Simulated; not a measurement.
# O8In4, PBE: a self-consistent calculation at fixed positions

Program: an electronic-structure code (development build), plane waves with its own PAW datasets. The cell is a known structure type with other elements put in, at an estimated volume. It was generated, and needn't be a real material.

## Input

Lengths are in Å, energies in eV and positions fractional. Keys for the starting density, mixing and convergence are left out.

```yaml
crystal:
  lattice:
    - [6.024558, 0.0, 0.0]
    - [0.0, 6.096466, 0.0]
    - [-2.925841, 0.0, 5.357473]
  atoms:
    - { symbol: O, position: [0.453, 0.402, 0.256] }
    - { symbol: O, position: [0.547, 0.902, 0.244] }
    - { symbol: O, position: [0.547, 0.598, 0.744] }
    - { symbol: O, position: [0.453, 0.098, 0.756] }
    - { symbol: In, position: [0.238, 0.1286, 0.9848] }
    - { symbol: In, position: [0.762, 0.6286, 0.5152] }
    - { symbol: In, position: [0.762, 0.8714, 0.0152] }
    - { symbol: In, position: [0.238, 0.3714, 0.4848] }
    - { symbol: O, position: [0.994, 0.165, 0.172] }
    - { symbol: O, position: [0.006, 0.665, 0.328] }
    - { symbol: O, position: [0.006, 0.835, 0.828] }
    - { symbol: O, position: [0.994, 0.335, 0.672] }
kpoints:
  mp_grid: { grid: [4, 3, 4], shift: [0.0, 0.5, 0.0] }
magnetization:
  spin_polarized: false
scf:
  occupations: { method: fermi_dirac }
  lower_state_search: "off"
hamiltonian:
  pseudopotentials: { kind: paw }
  xc: pbe
basis:
  ecutwfc: 420
```

## Result

- Free energy: -26919.6458 eV per cell, -2243.3038 eV per atom (its zero depends on the PAW datasets)
- Energy extrapolated to zero smearing: -26919.2938 eV per cell
- Valence electrons: 100
- k-points at the start of the run: 20
- Spin: not polarised

Electrons near each atom are the smooth valence density's integral over a sphere (radii in Å: O 0.95, In 1.40). The spheres may overlap, only waves up to 11 Å⁻¹ are summed, and the values aren't ionic charges.

| Atom | Electrons |
|---|---|
| O 1 | 5.45 |
| O 2 | 5.45 |
| O 3 | 5.45 |
| O 4 | 5.45 |
| In 5 | 11.40 |
| In 6 | 11.40 |
| In 7 | 11.40 |
| In 8 | 11.40 |
| O 9 | 5.51 |
| O 10 | 5.51 |
| O 11 | 5.51 |
| O 12 | 5.51 |

Long-wave Fourier components of the smooth valence density, as its integral over the cell times exp(-iG·r), in electrons:

| h k l | d, Å | Re | Im |
|---|---|---|---|
| 1 0 0 | 5.287 | 4.13 | 0.00 |
| 0 1 1 | 4.024 | 30.6 | 0.00 |
| 0 1 -1 | 4.024 | 30.6 | 0.00 |
| 1 1 0 | 3.994 | -28.9 | 0.00 |
| 1 -1 0 | 3.994 | 28.9 | 0.00 |
| 1 1 -1 | 3.963 | -1.40 | 0.00 |
| 1 -1 -1 | 3.963 | -1.40 | 0.00 |
| 1 0 -2 | 3.051 | 2.63 | 0.00 |
| 0 2 0 | 3.048 | -4.11 | 0.00 |
| 1 1 1 | 2.759 | 11.0 | 0.00 |
| 1 -1 1 | 2.759 | 11.0 | 0.00 |
| 1 1 -2 | 2.728 | -4.72 | 0.00 |
| 1 -1 -2 | 2.728 | 4.72 | 0.00 |
| 2 1 -1 | 2.700 | -7.53 | 0.00 |

This state isn't known to be the ground state.
